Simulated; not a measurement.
# Sc2Fe2F4Pd2NdSi2, a composed functional: a self-consistent calculation at fixed positions

Program: an electronic-structure code (development build), plane waves with its own PAW datasets. The cell is a stack of two films. It was generated, and needn't be a real material.

## Input

Lengths are in Å, energies in eV and positions fractional. Keys for the starting density, mixing and convergence are left out.

```yaml
crystal:
  lattice:
    - [3.88505, -0.013256, -0.016123]
    - [0.013256, -4.023076, 0.051528]
    - [-0.048645, -0.155465, 11.929082]
  atoms:
    - { symbol: Sc, position: [0.069372, 0.262075, 0.057021] }
    - { symbol: Sc, position: [0.046884, 0.309204, 0.302] }
    - { symbol: Fe, position: [0.540707, 0.848663, 0.187383] }
    - { symbol: Fe, position: [0.537355, 0.812194, 0.445895] }
    - { symbol: F, position: [0.527519, 0.297572, 0.182364] }
    - { symbol: F, position: [0.54268, 0.324936, 0.438637] }
    - { symbol: F, position: [0.052657, 0.816802, 0.184974] }
    - { symbol: F, position: [0.035747, 0.829322, 0.44065] }
    - { symbol: Pd, position: [0.904323, 0.577479, 0.602196] }
    - { symbol: Pd, position: [0.448414, 0.056335, 0.591263] }
    - { symbol: Nd, position: [0.943991, 0.046684, 0.830476] }
    - { symbol: Si, position: [0.438705, 0.552755, 0.932947] }
    - { symbol: Si, position: [0.423542, 0.554329, 0.72488] }
kpoints:
  mp_grid: { grid: [5, 5, 2], shift: [0.0, 0.0, 0.0] }
magnetization:
  spin_polarized: false
scf:
  occupations: { method: fermi_dirac }
  lower_state_search: "off"
hamiltonian:
  pseudopotentials: { kind: paw }
  xc: { exchange: slater, correlation: pbe }
basis:
  ecutwfc: 420
```

## Result

- Free energy: -37903.4597 eV per cell, -2915.6507 eV per atom (its zero depends on the PAW datasets)
- Energy extrapolated to zero smearing: -37902.9872 eV per cell
- Valence electrons: 140
- k-points at the start of the run: 26
- Spin: not polarised

Electrons near each atom are the smooth valence density's integral over a sphere (radii in Å: Sc 1.40, Fe 1.40, F 0.96, Pd 1.40, Nd 1.40, Si 1.40). The spheres may overlap, only waves up to 11 Å⁻¹ are summed, and the values aren't ionic charges.

| Atom | Electrons |
|---|---|
| Sc 1 | 9.76 |
| Sc 2 | 9.43 |
| Fe 3 | 16.31 |
| Fe 4 | 16.73 |
| F 5 | 6.73 |
| F 6 | 6.69 |
| F 7 | 6.71 |
| F 8 | 6.70 |
| Pd 9 | 17.49 |
| Pd 10 | 17.74 |
| Nd 11 | 11.62 |
| Si 12 | 3.37 |
| Si 13 | 3.56 |

Long-wave Fourier components of the smooth valence density, as its integral over the cell times exp(-iG·r), in electrons:

| h k l | d, Å | Re | Im |
|---|---|---|---|
| 0 0 1 | 11.926 | -28.9 | -14.1 |
| 0 0 2 | 5.963 | 5.76 | -21.4 |
| 0 1 0 | 4.022 | 15.6 | 7.94 |
| 0 0 3 | 3.975 | -25.2 | 10.9 |
| 1 0 0 | 3.885 | -8.20 | 4.98 |
| 0 1 1 | 3.841 | 4.34 | -16.1 |
| 0 1 -1 | 3.782 | -4.10 | -11.9 |
| 1 0 -1 | 3.703 | 18.5 | -17.2 |
| 1 0 1 | 3.685 | 11.5 | 5.11 |
| 0 1 2 | 3.375 | 0.56 | 4.22 |
| 0 1 -2 | 3.295 | -4.26 | 0.83 |
| 1 0 -2 | 3.268 | -6.59 | -7.62 |
| 1 0 2 | 3.243 | -6.18 | 6.36 |
| 0 0 4 | 2.981 | -15.1 | 12.3 |

This state isn't known to be the ground state.
